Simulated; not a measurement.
# Hg5Tb, PBE +U: a self-consistent calculation at fixed positions

Program: an electronic-structure code (development build), plane waves with its own PAW datasets. The cell is a known structure type with other elements put in, at an estimated volume. It was generated, and needn't be a real material.

## Input

Lengths are in Å, energies in eV and positions fractional. Keys for the starting density, mixing and convergence are left out.

```yaml
crystal:
  lattice:
    - [6.045581, 0.0, 0.0]
    - [-3.02279, 5.235629, 0.0]
    - [0.0, 0.0, 4.91579]
  atoms:
    - { symbol: Hg, position: [0.5, 0.0, 0.5] }
    - { symbol: Hg, position: [0.5, 0.5, 0.5] }
    - { symbol: Hg, position: [0.0, 0.5, 0.5] }
    - { symbol: Tb, position: [0.0, 0.0, 0.0] }
    - { symbol: Hg, position: [0.3333, 0.6667, 0.0] }
    - { symbol: Hg, position: [0.6666, 0.3333, 0.0] }
kpoints:
  mp_grid: { grid: [4, 4, 4], shift: [0.0, 0.0, 0.0] }
magnetization:
  spin_polarized: false
scf:
  occupations: { method: gaussian, width: 0.085 }
hamiltonian:
  pseudopotentials: { kind: paw }
  xc: pbe
  hubbard:
    projectors: all-electron-ortho-atomic
    sites: [{ species: Tb, l: f, u: 6.42, j: 0.83 }]
basis:
  ecutwfc: 420
```

## Result

- Free energy: -79005.3785 eV per cell, -13167.5631 eV per atom (its zero depends on the PAW datasets)
- Energy extrapolated to zero smearing: -79005.3578 eV per cell
- Valence electrons: 119
- k-points at the start of the run: 36 (the crystal's symmetry wasn't imposed)
- Spin: not polarised

Electrons near each atom are the smooth valence density's integral over a sphere (radii in Å: Hg 1.40, Tb 1.40). The spheres may overlap, only waves up to 11 Å⁻¹ are summed, and the values aren't ionic charges.

| Atom | Electrons |
|---|---|
| Hg 1 | 18.59 |
| Hg 2 | 18.59 |
| Hg 3 | 18.59 |
| Tb 4 | 16.58 |
| Hg 5 | 18.61 |
| Hg 6 | 18.61 |

Eigenvalues of the Hubbard occupation matrices (for one spin):

- Tb 4 4f: 0.00 0.00 0.24 1.00 1.00 1.00 1.00

Long-wave Fourier components of the smooth valence density, as its integral over the cell times exp(-iG·r), in electrons:

| h k l | d, Å | Re | Im |
|---|---|---|---|
| 0 1 0 | 5.236 | -18.4 | 0.00 |
| 1 0 0 | 5.236 | -18.4 | -0.01 |
| 1 -1 0 | 5.236 | -18.4 | -0.01 |
| 0 0 1 | 4.916 | -1.46 | 0.00 |
| 0 1 1 | 3.584 | 12.9 | 0.00 |
| 0 1 -1 | 3.584 | 12.9 | 0.00 |
| 1 0 1 | 3.584 | 12.9 | 0.00 |
| 1 0 -1 | 3.584 | 12.9 | 0.00 |
| 1 -1 1 | 3.584 | 12.9 | 0.00 |
| 1 -1 -1 | 3.584 | 12.9 | 0.00 |
| 1 1 0 | 3.023 | 24.1 | 0.01 |
| 1 -2 0 | 3.023 | 24.1 | 0.01 |
| 2 -1 0 | 3.023 | 24.1 | 0.02 |
| 0 2 0 | 2.618 | 32.3 | 0.00 |

This state isn't known to be the ground state.
